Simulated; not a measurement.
# Ta2S4Co2, r2SCAN +U with spin-orbit coupling: a self-consistent calculation at fixed positions

Program: an electronic-structure code (development build), plane waves with its own PAW datasets. The cell is a known structure type with other elements put in, at an estimated volume. It was generated, and needn't be a real material.

## Input

Lengths are in Å, energies in eV and positions fractional. Keys for the starting density, mixing and convergence are left out.

```yaml
crystal:
  lattice:
    - [1.549966, 2.684618, 0.0]
    - [-1.549966, 2.684618, 0.0]
    - [0.0, 0.0, 16.355006]
  atoms:
    - { symbol: Ta, position: [0.3333, 0.3334, 0.25] }
    - { symbol: Ta, position: [0.6666, 0.6667, 0.75] }
    - { symbol: S, position: [0.0, 0.0, 0.16] }
    - { symbol: S, position: [0.0, 0.0, 0.66] }
    - { symbol: S, position: [0.0, 0.0, 0.34] }
    - { symbol: S, position: [0.0, 0.0, 0.84] }
    - { symbol: Co, position: [0.0, 0.0, 0.0], spin: 3, spin_axis: [0.12123, -0.85972, 0.49616] }
    - { symbol: Co, position: [0.0, 0.0, 0.5], spin: 3, spin_axis: [0.12123, -0.85972, 0.49616] }
kpoints:
  mp_grid: { grid: [7, 7, 2], shift: [0.0, 0.0, 0.0] }
magnetization:
  noncollinear: true
  spin_orbit: true
scf:
  occupations: { method: methfessel_paxton, width: 0.1355 }
hamiltonian:
  pseudopotentials: { kind: paw_fr }
  xc: r2scan
  hubbard:
    projectors: all-electron-ortho-atomic
    sites: [{ species: Co, l: d, u: 2.03, j: 0.71 }]
basis:
  ecutwfc: 500
```

## Result

- Free energy: -33725.5139 eV per cell, -4215.6892 eV per atom (its zero depends on the PAW datasets)
- Energy extrapolated to zero smearing: -33725.5137 eV per cell
- Valence electrons: 84
- k-points at the start of the run: 98
- Spin: spinor wavefunctions
- Total spin moment of the cell: about (0.5, -3.5, 2.1) μB

Electrons near each atom are the smooth valence density's integral over a sphere (radii in Å: Ta 1.40, S 1.32, Co 1.39). The spheres may overlap, only waves up to 11 Å⁻¹ are summed, and the values aren't ionic charges. The spin moments are the program's own, under a smooth weight round each atom that overlaps its neighbours', so an atom can show some of a neighbour's spin and they needn't add up to the total.

| Atom | Electrons | Spin moment (x, y, z), μB |
|---|---|---|
| Ta 1 | 12.08 | 0.00, 0.01, 0.00 |
| Ta 2 | 12.08 | 0.00, 0.01, 0.00 |
| S 3 | 5.84 | 0.00, 0.00, 0.00 |
| S 4 | 5.84 | 0.00, 0.00, 0.00 |
| S 5 | 5.84 | 0.00, 0.00, 0.00 |
| S 6 | 5.84 | 0.00, 0.00, 0.00 |
| Co 7 | 15.94 | 0.23, -1.65, 0.95 |
| Co 8 | 15.94 | 0.23, -1.65, 0.95 |

Eigenvalues of the Hubbard occupation matrices (spin and orbital together):

- Co 7 3d: 0.01 0.01 0.84 0.93 0.97 0.97 0.98 0.98 1.00 1.00
- Co 8 3d: 0.01 0.01 0.84 0.93 0.97 0.97 0.98 0.98 1.00 1.00

Long-wave Fourier components of the smooth valence density, as its integral over the cell times exp(-iG·r), in electrons:

| h k l | d, Å | Re | Im |
|---|---|---|---|
| 0 0 2 | 8.178 | -0.27 | 0.00 |
| 0 0 4 | 4.089 | 36.2 | 0.00 |
| 0 0 6 | 2.726 | 20.8 | 0.00 |
| 0 1 0 | 2.685 | 26.4 | 0.00 |
| 1 0 0 | 2.685 | 26.4 | 0.00 |
| 1 1 0 | 2.685 | 26.4 | 0.00 |
| 0 1 1 | 2.649 | -9.83 | 0.00 |
| 0 1 -1 | 2.649 | 9.83 | 0.00 |
| 1 0 1 | 2.649 | -9.83 | 0.00 |
| 1 0 -1 | 2.649 | 9.83 | 0.00 |
| 1 1 1 | 2.649 | 9.83 | 0.00 |
| 1 1 -1 | 2.649 | -9.83 | 0.00 |
| 0 1 2 | 2.551 | 25.0 | 0.00 |
| 0 1 -2 | 2.551 | 25.0 | 0.00 |

This state isn't known to be the ground state.
